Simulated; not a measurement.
# Ca7S2Tl3, PBE: a self-consistent calculation at fixed positions

Program: an electronic-structure code (development build), plane waves with its own PAW datasets. The cell is a known structure type with other elements put in, then strained and with its atoms displaced. It was generated, and needn't be a real material.

## Input

Lengths are in Å, energies in eV and positions fractional. Keys for the starting density, mixing and convergence are left out.

```yaml
crystal:
  lattice:
    - [4.94871, 0.051038, -0.033462]
    - [2.345405, -12.538667, -0.024865]
    - [0.033325, -0.003206, -4.908324]
  atoms:
    - { symbol: Ca, position: [0.996382, 0.004919, 0.984833] }
    - { symbol: S, position: [0.125003, 0.784347, 0.032659] }
    - { symbol: S, position: [0.956533, 0.213896, 0.99917] }
    - { symbol: Ca, position: [0.454015, 0.191108, 0.982313] }
    - { symbol: Ca, position: [0.557962, 0.797345, 0.948839] }
    - { symbol: Ca, position: [0.167824, 0.598508, 0.967053] }
    - { symbol: Ca, position: [0.837579, 0.405607, 0.006463] }
    - { symbol: Tl, position: [0.278089, 0.422377, 0.504302] }
    - { symbol: Tl, position: [0.687762, 0.580391, 0.49668] }
    - { symbol: Tl, position: [0.49126, 0.985529, 0.492429] }
    - { symbol: Ca, position: [0.146946, 0.802707, 0.501684] }
    - { symbol: Ca, position: [0.936013, 0.194634, 0.475373] }
kpoints:
  mp_grid: { grid: [4, 2, 4], shift: [0.5, 0.0, 0.0] }
magnetization:
  spin_polarized: false
scf:
  occupations: { method: fermi_dirac }
  lower_state_search: "off"
hamiltonian:
  pseudopotentials: { kind: paw }
  xc: pbe
basis:
  ecutwfc: 420
```

## Result

- Free energy: -48860.7032 eV per cell, -4071.7253 eV per atom (its zero depends on the PAW datasets)
- Energy extrapolated to zero smearing: -48860.6198 eV per cell
- Valence electrons: 121
- k-points at the start of the run: 16
- Spin: not polarised

Electrons near each atom are the smooth valence density's integral over a sphere (radii in Å: Ca 1.40, S 1.32, Tl 1.40). The spheres may overlap, only waves up to 11 Å⁻¹ are summed, and the values aren't ionic charges.

| Atom | Electrons |
|---|---|
| Ca 1 | 8.53 |
| S 2 | 5.84 |
| S 3 | 5.78 |
| Ca 4 | 8.66 |
| Ca 5 | 8.81 |
| Ca 6 | 8.63 |
| Ca 7 | 8.59 |
| Tl 8 | 11.34 |
| Tl 9 | 11.35 |
| Tl 10 | 11.37 |
| Ca 11 | 8.75 |
| Ca 12 | 8.70 |

Long-wave Fourier components of the smooth valence density, as its integral over the cell times exp(-iG·r), in electrons:

| h k l | d, Å | Re | Im |
|---|---|---|---|
| 0 1 0 | 12.562 | -0.51 | 1.54 |
| 0 2 0 | 6.281 | 2.16 | -0.13 |
| 0 0 1 | 4.908 | 0.99 | 2.81 |
| 1 0 0 | 4.873 | 4.20 | -5.71 |
| 1 1 0 | 4.835 | 3.39 | -6.72 |
| 0 1 1 | 4.574 | 1.74 | -1.89 |
| 0 1 -1 | 4.569 | 6.79 | -1.14 |
| 1 -1 0 | 4.299 | -9.01 | 4.21 |
| 1 2 0 | 4.222 | 1.48 | 1.20 |
| 0 3 0 | 4.187 | -10.9 | 0.03 |
| 0 2 1 | 3.870 | -13.1 | -2.97 |
| 0 2 -1 | 3.865 | -13.6 | -2.50 |
| 1 -2 0 | 3.562 | -11.9 | 3.79 |
| 1 3 0 | 3.490 | -10.4 | 0.38 |

This state isn't known to be the ground state.
